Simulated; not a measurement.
# Al2Fe, r2SCAN: a self-consistent calculation at fixed positions

Program: an electronic-structure code (development build), plane waves with its own PAW datasets. The system is an isolated atom, molecule or cluster in a periodic box.

## Input

Lengths are in Å, energies in eV and positions fractional. Keys for the starting density, mixing and convergence are left out.

```yaml
crystal:
  lattice:
    - [13.626823, 0.0, 0.0]
    - [0.0, 14.46011, 0.0]
    - [0.0, 0.0, 13.028091]
  atoms:
    - { symbol: Al, position: [0.504751415, 0.589365765, 0.455770269] }
    - { symbol: Fe, position: [0.43574473, 0.487890571, 0.543651723], spin: 4 }
    - { symbol: Al, position: [0.56425527, 0.410634235, 0.544229731] }
kpoints:
  mp_grid: { grid: [1, 1, 1], shift: [0.0, 0.0, 0.0] }
magnetization:
  spin_polarized: true
scf:
  occupations: { method: gaussian, width: 0.0569 }
hamiltonian:
  pseudopotentials: { kind: paw }
  xc: r2scan
basis:
  ecutwfc: 500
```

## Result

- Free energy: -5558.4108 eV per cell, -1852.8036 eV per atom (its zero depends on the PAW datasets)
- Energy extrapolated to zero smearing: -5558.4108 eV per cell
- Valence electrons: 22
- k-points at the start of the run: 1
- Spin: collinear
- Total spin moment of the cell: about 2.0 μB

Electrons near each atom are the smooth valence density's integral over a sphere (radii in Å: Al 1.40, Fe 1.40). The spheres may overlap, only waves up to 11 Å⁻¹ are summed, and the values aren't ionic charges. The spin moments are the program's own, from other spheres that don't overlap.

| Atom | Electrons | Spin moment, μB |
|---|---|---|
| Al 1 | 2.01 | -0.06 |
| Fe 2 | 15.57 | 2.43 |
| Al 3 | 2.02 | -0.05 |

Long-wave Fourier components of the smooth valence density, as its integral over the cell times exp(-iG·r), in electrons:

| h k l | d, Å | Re | Im |
|---|---|---|---|
| 0 1 0 | 14.460 | -20.4 | -1.19 |
| 1 0 0 | 13.627 | -19.7 | -4.95 |
| 0 0 1 | 13.028 | -20.3 | 4.21 |
| 1 1 0 | 9.917 | 18.3 | 6.04 |
| 1 -1 0 | 9.917 | 18.3 | 4.12 |
| 0 1 1 | 9.679 | 20.0 | -3.01 |
| 0 1 -1 | 9.679 | 17.9 | 5.26 |
| 1 0 1 | 9.417 | 19.6 | 0.99 |
| 1 0 -1 | 9.417 | 16.8 | 8.50 |
| 1 1 1 | 7.891 | -19.3 | -2.04 |
| 1 1 -1 | 7.891 | -14.7 | -9.51 |
| 1 -1 1 | 7.891 | -17.5 | -0.26 |
| 1 -1 -1 | 7.891 | -16.5 | -7.61 |
| 0 2 0 | 7.230 | 16.8 | 2.26 |

This state isn't known to be the ground state.
